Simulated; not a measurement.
# B2I2O2, a composed functional: a self-consistent calculation at fixed positions

Program: an electronic-structure code (development build), plane waves with its own PAW datasets. The cell is a known structure type with other elements put in, at an estimated volume, with no exact symmetry. It was generated, and needn't be a real material.

## Input

Lengths are in Å, energies in eV and positions fractional. Keys for the starting density, mixing and convergence are left out.

```yaml
crystal:
  lattice:
    - [3.46335594, -0.00040387, -0.0005422]
    - [-0.00040387, 3.45229991, -0.00434265]
    - [-0.00129037, -0.01034117, 8.24059819]
  atoms:
    - { symbol: B, position: [0.744598, 0.725994, 0.38286] }
    - { symbol: B, position: [0.279699, 0.253559, 0.618547] }
    - { symbol: I, position: [0.246204, 0.264528, 0.17277] }
    - { symbol: I, position: [0.779099, 0.741082, 0.830406] }
    - { symbol: O, position: [0.736401, 0.250677, 0.514874] }
    - { symbol: O, position: [0.227794, 0.775092, 0.487708] }
kpoints:
  mp_grid: { grid: [5, 5, 3], shift: [0.5, 0.5, 0.0] }
magnetization:
  spin_polarized: false
scf:
  occupations: { method: fermi_dirac, width: 0.0615 }
  lower_state_search: "off"
hamiltonian:
  pseudopotentials: { kind: paw }
  xc: { exchange: b88, correlation: lda }
basis:
  ecutwfc: 420
```

## Result

- Free energy: -16655.1686 eV per cell, -2775.8614 eV per atom (its zero depends on the PAW datasets)
- Energy extrapolated to zero smearing: -16655.1391 eV per cell
- Valence electrons: 52
- k-points at the start of the run: 38
- Spin: not polarised

Electrons near each atom are the smooth valence density's integral over a sphere (radii in Å: B 1.15, I 1.40, O 0.95). The spheres may overlap, only waves up to 11 Å⁻¹ are summed, and the values aren't ionic charges.

| Atom | Electrons |
|---|---|
| B 1 | 2.12 |
| B 2 | 2.16 |
| I 3 | 15.03 |
| I 4 | 15.02 |
| O 5 | 5.56 |
| O 6 | 5.54 |

Long-wave Fourier components of the smooth valence density, as its integral over the cell times exp(-iG·r), in electrons:

| h k l | d, Å | Re | Im |
|---|---|---|---|
| 0 0 1 | 8.241 | -0.47 | -0.04 |
| 0 0 2 | 4.120 | -3.45 | 0.11 |
| 1 0 0 | 3.463 | 2.27 | -0.13 |
| 0 1 0 | 3.452 | -1.20 | -0.05 |
| 1 0 -1 | 3.193 | 18.6 | -1.21 |
| 1 0 1 | 3.192 | -16.6 | 1.32 |
| 0 1 -1 | 3.187 | 14.9 | -0.13 |
| 0 1 1 | 3.181 | -17.4 | 0.64 |
| 0 0 3 | 2.747 | -25.3 | 0.74 |
| 1 0 -2 | 2.652 | 14.5 | -1.07 |
| 1 0 2 | 2.651 | -16.1 | 1.87 |
| 0 1 -2 | 2.650 | 19.4 | 0.01 |
| 0 1 2 | 2.643 | -16.7 | 0.52 |
| 1 -1 0 | 2.445 | 10.4 | -2.67 |

This state isn't known to be the ground state.
